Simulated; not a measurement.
# SnLuAuEuSi2Al2, PBE: a self-consistent calculation at fixed positions

Program: an electronic-structure code (development build), plane waves with its own PAW datasets. The cell is a stack of two films. It was generated, and needn't be a real material.

## Input

Lengths are in Å, energies in eV and positions fractional. Keys for the starting density, mixing and convergence are left out.

```yaml
crystal:
  lattice:
    - [7.639887, -0.061095, -0.120064]
    - [-0.634741, -4.332288, -0.049739]
    - [-0.094923, 0.084499, 6.166904]
  atoms:
    - { symbol: Sn, position: [0.842033, 0.81429, 0.099666] }
    - { symbol: Lu, position: [0.568197, 0.178565, 0.261574] }
    - { symbol: Au, position: [0.199039, 0.995557, 0.175093] }
    - { symbol: Eu, position: [0.392255, 0.643414, 0.720977] }
    - { symbol: Si, position: [0.651867, 0.132853, 0.909626] }
    - { symbol: Si, position: [0.140987, 0.112558, 0.546335] }
    - { symbol: Al, position: [0.040375, 0.145946, 0.889271] }
    - { symbol: Al, position: [0.789502, 0.14392, 0.522588] }
kpoints:
  mp_grid: { grid: [3, 4, 3], shift: [0.5, 0.5, 0.0] }
magnetization:
  spin_polarized: true
scf:
  occupations: { method: fermi_dirac }
hamiltonian:
  pseudopotentials: { kind: paw }
  xc: pbe
basis:
  ecutwfc: 420
```

## Result

- Free energy: -45014.6811 eV per cell, -5626.8351 eV per atom (its zero depends on the PAW datasets)
- Energy extrapolated to zero smearing: -45014.5802 eV per cell
- Valence electrons: 89
- k-points at the start of the run: 18
- Spin: collinear
- Total spin moment of the cell: about 7.0 μB

Electrons near each atom are the smooth valence density's integral over a sphere (radii in Å: Sn 1.40, Lu 1.40, Au 1.40, Eu 1.40, Si 1.40, Al 1.40). The spheres may overlap, only waves up to 11 Å⁻¹ are summed, and the values aren't ionic charges. The spin moments are the program's own, from other spheres that don't overlap.

| Atom | Electrons | Spin moment, μB |
|---|---|---|
| Sn 1 | 12.47 | 0.00 |
| Lu 2 | 23.28 | 0.01 |
| Au 3 | 18.03 | 0.00 |
| Eu 4 | 14.76 | 6.68 |
| Si 5 | 3.60 | 0.00 |
| Si 6 | 3.39 | 0.00 |
| Al 7 | 2.55 | 0.00 |
| Al 8 | 2.19 | 0.00 |

Long-wave Fourier components of the smooth valence density, as its integral over the cell times exp(-iG·r), in electrons:

| h k l | d, Å | Re | Im |
|---|---|---|---|
| 1 0 0 | 7.565 | -17.5 | -4.09 |
| 0 0 1 | 6.163 | 12.3 | -26.1 |
| 1 0 -1 | 4.861 | -0.33 | 1.44 |
| 1 0 1 | 4.699 | 16.8 | 5.16 |
| 0 1 0 | 4.336 | 25.1 | -3.82 |
| 1 -1 0 | 4.007 | -1.28 | -14.6 |
| 2 0 0 | 3.782 | -1.05 | -6.44 |
| 0 1 -1 | 3.593 | 28.2 | 34.5 |
| 1 1 0 | 3.557 | 11.1 | 11.2 |
| 0 1 1 | 3.502 | -9.19 | -20.5 |
| 1 -1 1 | 3.370 | -26.1 | -2.19 |
| 1 -1 -1 | 3.349 | 42.3 | -13.4 |
| 2 0 -1 | 3.275 | 16.7 | 0.22 |
| 2 0 1 | 3.175 | -31.5 | 3.36 |

This state isn't known to be the ground state.
